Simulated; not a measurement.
# F6KRb2Bi, PBE: a self-consistent calculation at fixed positions

Program: an electronic-structure code (development build), plane waves with its own PAW datasets. The cell matches entry 1525837 of the Crystallography Open Database, at 0.990 times its volume per atom.

## Input

Lengths are in Å, energies in eV and positions fractional. Keys for the starting density, mixing and convergence are left out.

```yaml
crystal:
  lattice:
    - [0.0, 4.669149, 4.669149]
    - [4.669149, 0.0, 4.669149]
    - [4.669149, 4.669149, 0.0]
  atoms:
    - { symbol: F, position: [0.765, 0.235, 0.235] }
    - { symbol: F, position: [0.235, 0.765, 0.235] }
    - { symbol: F, position: [0.235, 0.765, 0.765] }
    - { symbol: F, position: [0.765, 0.235, 0.765] }
    - { symbol: F, position: [0.235, 0.235, 0.765] }
    - { symbol: F, position: [0.765, 0.765, 0.235] }
    - { symbol: K, position: [0.5, 0.5, 0.5] }
    - { symbol: Rb, position: [0.25, 0.25, 0.25] }
    - { symbol: Rb, position: [0.75, 0.75, 0.75] }
    - { symbol: Bi, position: [0.0, 0.0, 0.0] }
kpoints:
  mp_grid: { grid: [4, 4, 4], shift: [0.0, 0.0, 0.0] }
magnetization:
  spin_polarized: false
scf:
  occupations: { method: fermi_dirac }
  lower_state_search: "off"
hamiltonian:
  pseudopotentials: { kind: paw }
  xc: pbe
basis:
  ecutwfc: 420
```

## Result

- Free energy: -25328.5126 eV per cell, -2532.8513 eV per atom (its zero depends on the PAW datasets)
- Energy extrapolated to zero smearing: -25328.5126 eV per cell
- Valence electrons: 84
- k-points at the start of the run: 8
- Spin: not polarised

Electrons near each atom are the smooth valence density's integral over a sphere (radii in Å: F 0.96, K 1.40, Rb 1.40, Bi 1.40). The spheres may overlap, only waves up to 11 Å⁻¹ are summed, and the values aren't ionic charges.

| Atom | Electrons |
|---|---|
| F 1 | 6.70 |
| F 2 | 6.70 |
| F 3 | 6.70 |
| F 4 | 6.70 |
| F 5 | 6.70 |
| F 6 | 6.70 |
| K 7 | 7.96 |
| Rb 8 | 7.42 |
| Rb 9 | 7.42 |
| Bi 10 | 12.82 |

Long-wave Fourier components of the smooth valence density, as its integral over the cell times exp(-iG·r), in electrons:

| h k l | d, Å | Re | Im |
|---|---|---|---|
| 0 0 1 | 5.391 | 8.16 | 0.00 |
| 0 1 0 | 5.391 | 8.16 | 0.00 |
| 1 0 0 | 5.391 | 8.16 | 0.00 |
| 1 1 1 | 5.391 | 8.16 | 0.00 |
| 0 1 1 | 4.669 | 18.5 | 0.00 |
| 1 0 1 | 4.669 | 18.5 | 0.00 |
| 1 1 0 | 4.669 | 18.5 | 0.00 |
| 0 1 -1 | 3.302 | 12.2 | 0.00 |
| 1 0 -1 | 3.302 | 12.2 | 0.00 |
| 1 1 2 | 3.302 | 12.2 | 0.00 |
| 1 2 1 | 3.302 | 12.2 | 0.00 |
| 1 -1 0 | 3.302 | 12.2 | 0.00 |
| 2 1 1 | 3.302 | 12.2 | 0.00 |
| 0 1 2 | 2.816 | 1.60 | 0.00 |

This state isn't known to be the ground state.
